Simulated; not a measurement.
# YbPd3Rh3SmB, r2SCAN +U: a self-consistent calculation at fixed positions

Program: an electronic-structure code (development build), plane waves with its own PAW datasets. The cell is a stack of two films. It was generated, and needn't be a real material.

## Input

Lengths are in Å, energies in eV and positions fractional. Keys for the starting density, mixing and convergence are left out.

```yaml
crystal:
  lattice:
    - [4.069243, 0.004262, -0.001028]
    - [0.004262, 4.060898, 0.000401]
    - [-0.002274, 0.000886, 8.988951]
  atoms:
    - { symbol: Yb, position: [0.710329, 0.127673, 0.322581] }
    - { symbol: Pd, position: [0.687457, 0.644506, 0.111389] }
    - { symbol: Pd, position: [0.190252, 0.130969, 0.111558] }
    - { symbol: Pd, position: [0.193826, 0.65778, 0.321289] }
    - { symbol: Rh, position: [0.128759, 0.44829, 0.815823] }
    - { symbol: Rh, position: [0.653813, 0.393231, 0.580334] }
    - { symbol: Rh, position: [0.642422, 0.949185, 0.828248] }
    - { symbol: Sm, position: [0.107242, 0.929032, 0.574354] }
    - { symbol: B, position: [0.628502, 0.44922, 0.82018] }
kpoints:
  mp_grid: { grid: [5, 5, 2], shift: [0.0, 0.0, 0.5] }
magnetization:
  spin_polarized: false
scf:
  occupations: { method: gaussian, width: 0.0212 }
hamiltonian:
  pseudopotentials: { kind: paw }
  xc: r2scan
  hubbard:
    projectors: all-electron-ortho-atomic
    sites:
      - { species: Rh, l: d, u: 4.16, j: 0.7 }
      - { species: Sm, l: f, u: 4.8, j: 0.41 }
      - { species: Yb, l: f, u: 3.46, j: 0.81 }
basis:
  ecutwfc: 500
```

## Result

- Free energy: -62412.3764 eV per cell, -6934.7085 eV per atom (its zero depends on the PAW datasets)
- Energy extrapolated to zero smearing: -62412.3754 eV per cell
- Valence electrons: 148
- k-points at the start of the run: 25
- Spin: not polarised

Electrons near each atom are the smooth valence density's integral over a sphere (radii in Å: Yb 1.40, Pd 1.40, Rh 1.40, Sm 1.40, B 1.15). The spheres may overlap, only waves up to 11 Å⁻¹ are summed, and the values aren't ionic charges.

| Atom | Electrons |
|---|---|
| Yb 1 | 22.46 |
| Pd 2 | 17.27 |
| Pd 3 | 17.25 |
| Pd 4 | 17.51 |
| Rh 5 | 16.56 |
| Rh 6 | 16.58 |
| Rh 7 | 16.55 |
| Sm 8 | 14.04 |
| B 9 | 3.26 |

Eigenvalues of the Hubbard occupation matrices (for one spin):

- Yb 1 4f: 0.96 0.97 0.98 0.98 0.98 0.99 0.99
- Rh 5 4d: 0.78 0.81 0.85 0.87 0.94
- Rh 6 4d: 0.82 0.84 0.86 0.88 0.91
- Rh 7 4d: 0.77 0.80 0.83 0.90 0.93
- Sm 8 4f: 0.00 0.01 0.01 0.01 0.83 0.97 0.98

Long-wave Fourier components of the smooth valence density, as its integral over the cell times exp(-iG·r), in electrons:

| h k l | d, Å | Re | Im |
|---|---|---|---|
| 0 0 1 | 8.989 | -3.27 | -12.0 |
| 0 0 2 | 4.495 | -20.3 | 0.19 |
| 1 0 0 | 4.069 | 0.70 | 11.2 |
| 0 1 0 | 4.061 | 4.44 | -5.24 |
| 1 0 -1 | 3.708 | -3.03 | -4.38 |
| 1 0 1 | 3.706 | -0.88 | -4.03 |
| 0 1 1 | 3.701 | -0.22 | -3.42 |
| 0 1 -1 | 3.700 | -2.57 | 12.2 |
| 1 0 -2 | 3.017 | 2.95 | -0.43 |
| 1 0 2 | 3.016 | -2.95 | -2.39 |
| 0 1 2 | 3.013 | -1.10 | 4.83 |
| 0 1 -2 | 3.013 | -0.41 | -3.59 |
| 0 0 3 | 2.996 | -8.66 | 0.40 |
| 1 1 0 | 2.877 | 6.06 | 7.76 |

This state isn't known to be the ground state.
